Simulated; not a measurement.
# F12Bi2Ag, r2SCAN: a self-consistent calculation at fixed positions

Program: an electronic-structure code (development build), plane waves with its own PAW datasets. The cell matches entry 4331385 of the Crystallography Open Database, at 1.036 times its volume per atom.

## Input

Lengths are in Å, energies in eV and positions fractional. Keys for the starting density, mixing and convergence are left out.

```yaml
crystal:
  lattice:
    - [5.280032, 0.0, 0.0]
    - [2.378676, 5.119729, 0.0]
    - [0.168813, 2.319602, 8.735923]
  atoms:
    - { symbol: F, position: [0.323, 0.245, 0.223] }
    - { symbol: F, position: [0.677, 0.755, 0.777] }
    - { symbol: F, position: [0.134, 0.789, 0.286] }
    - { symbol: F, position: [0.866, 0.211, 0.714] }
    - { symbol: F, position: [0.682, 0.764, 0.126] }
    - { symbol: F, position: [0.318, 0.236, 0.874] }
    - { symbol: F, position: [0.771, 0.237, 0.37] }
    - { symbol: F, position: [0.229, 0.763, 0.63] }
    - { symbol: Bi, position: [0.7261, 0.01872, 0.22639] }
    - { symbol: Bi, position: [0.2739, 0.98128, 0.77361] }
    - { symbol: F, position: [0.684, 0.773, 0.427] }
    - { symbol: F, position: [0.316, 0.227, 0.573] }
    - { symbol: F, position: [0.8, 0.25, 0.048] }
    - { symbol: F, position: [0.2, 0.75, 0.952] }
    - { symbol: Ag, position: [0.5, 0.5, 0.5] }
kpoints:
  mp_grid: { grid: [4, 4, 2], shift: [0.0, 0.5, 0.0] }
magnetization:
  spin_polarized: false
scf:
  occupations: { method: fermi_dirac }
  lower_state_search: "off"
hamiltonian:
  pseudopotentials: { kind: paw }
  xc: r2scan
basis:
  ecutwfc: 500
```

## Result

- Free energy: -42135.6831 eV per cell, -2809.0455 eV per atom (its zero depends on the PAW datasets)
- Energy extrapolated to zero smearing: -42135.6215 eV per cell
- Valence electrons: 133
- k-points at the start of the run: 16
- Spin: not polarised

Electrons near each atom are the smooth valence density's integral over a sphere (radii in Å: F 0.96, Bi 1.40, Ag 1.40). The spheres may overlap, only waves up to 11 Å⁻¹ are summed, and the values aren't ionic charges.

| Atom | Electrons |
|---|---|
| F 1 | 6.70 |
| F 2 | 6.70 |
| F 3 | 6.72 |
| F 4 | 6.72 |
| F 5 | 6.70 |
| F 6 | 6.70 |
| F 7 | 6.71 |
| F 8 | 6.71 |
| Bi 9 | 13.27 |
| Bi 10 | 13.27 |
| F 11 | 6.72 |
| F 12 | 6.72 |
| F 13 | 6.69 |
| F 14 | 6.69 |
| Ag 15 | 17.79 |

Long-wave Fourier components of the smooth valence density, as the integral over the cell of the density times exp(-iG·r), in electrons:

| h k l | d, Å | Re | Im |
|---|---|---|---|
| 0 0 1 | 8.736 | -13.4 | 0.00 |
| 0 1 0 | 4.948 | 13.6 | 0.00 |
| 0 1 1 | 4.875 | 15.2 | 0.00 |
| 1 0 0 | 4.767 | -20.8 | 0.00 |
| 1 1 0 | 4.544 | 14.8 | 0.00 |
| 0 0 2 | 4.368 | -10.6 | 0.00 |
| 1 0 -1 | 4.361 | -10.3 | 0.00 |
| 1 1 1 | 4.297 | 10.6 | 0.00 |
| 1 0 1 | 4.029 | 39.3 | 0.00 |
| 0 1 -1 | 3.898 | 16.3 | 0.00 |
| 1 1 -1 | 3.810 | -36.6 | 0.00 |
| 0 1 2 | 3.793 | -36.1 | 0.00 |
| 1 1 2 | 3.408 | 17.9 | 0.00 |
| 1 0 -2 | 3.383 | -15.2 | 0.00 |

This state isn't known to be the ground state.
